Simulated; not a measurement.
# ClHg, PBE: a self-consistent calculation at fixed positions

Program: an electronic-structure code (development build), plane waves with its own PAW datasets. The cell is a known structure type with other elements put in, at an estimated volume. It was generated, and needn't be a real material.

## Input

Lengths are in Å, energies in eV and positions fractional. Keys for the starting density, mixing and convergence are left out.

```yaml
crystal:
  lattice:
    - [3.651283, 0.0, 0.0]
    - [0.0, 3.651283, 0.0]
    - [0.0, 0.0, 3.651283]
  atoms:
    - { symbol: Cl, position: [0.0, 0.0, 0.0] }
    - { symbol: Hg, position: [0.5, 0.5, 0.5] }
kpoints:
  mp_grid: { grid: [5, 5, 5], shift: [0.5, 0.5, 0.5] }
magnetization:
  spin_polarized: false
scf:
  occupations: { method: fermi_dirac }
  lower_state_search: "off"
hamiltonian:
  pseudopotentials: { kind: paw }
  xc: pbe
basis:
  ecutwfc: 420
```

## Result

- Free energy: -14893.1088 eV per cell, -7446.5544 eV per atom (its zero depends on the PAW datasets)
- Energy extrapolated to zero smearing: -14893.0726 eV per cell
- Valence electrons: 27
- k-points at the start of the run: 10
- Spin: not polarised

Electrons near each atom are the smooth valence density's integral over a sphere (radii in Å: Cl 1.28, Hg 1.40). The spheres may overlap, only waves up to 11 Å⁻¹ are summed, and the values aren't ionic charges.

| Atom | Electrons |
|---|---|
| Cl 1 | 6.06 |
| Hg 2 | 18.36 |

Long-wave Fourier components of the smooth valence density, as the integral over the cell of the density times exp(-iG·r), in electrons:

| h k l | d, Å | Re | Im |
|---|---|---|---|
| 0 0 1 | 3.651 | -9.96 | 0.00 |
| 0 1 0 | 3.651 | -9.96 | 0.00 |
| 1 0 0 | 3.651 | -9.96 | 0.00 |
| 0 1 1 | 2.582 | 13.6 | 0.00 |
| 0 1 -1 | 2.582 | 13.6 | 0.00 |
| 1 0 1 | 2.582 | 13.6 | 0.00 |
| 1 0 -1 | 2.582 | 13.6 | 0.00 |
| 1 1 0 | 2.582 | 13.6 | 0.00 |
| 1 -1 0 | 2.582 | 13.6 | 0.00 |
| 1 1 1 | 2.108 | -6.88 | 0.00 |
| 1 1 -1 | 2.108 | -6.88 | 0.00 |
| 1 -1 1 | 2.108 | -6.88 | 0.00 |
| 1 -1 -1 | 2.108 | -6.88 | 0.00 |
| 0 0 2 | 1.826 | 7.63 | 0.00 |

This state isn't known to be the ground state.
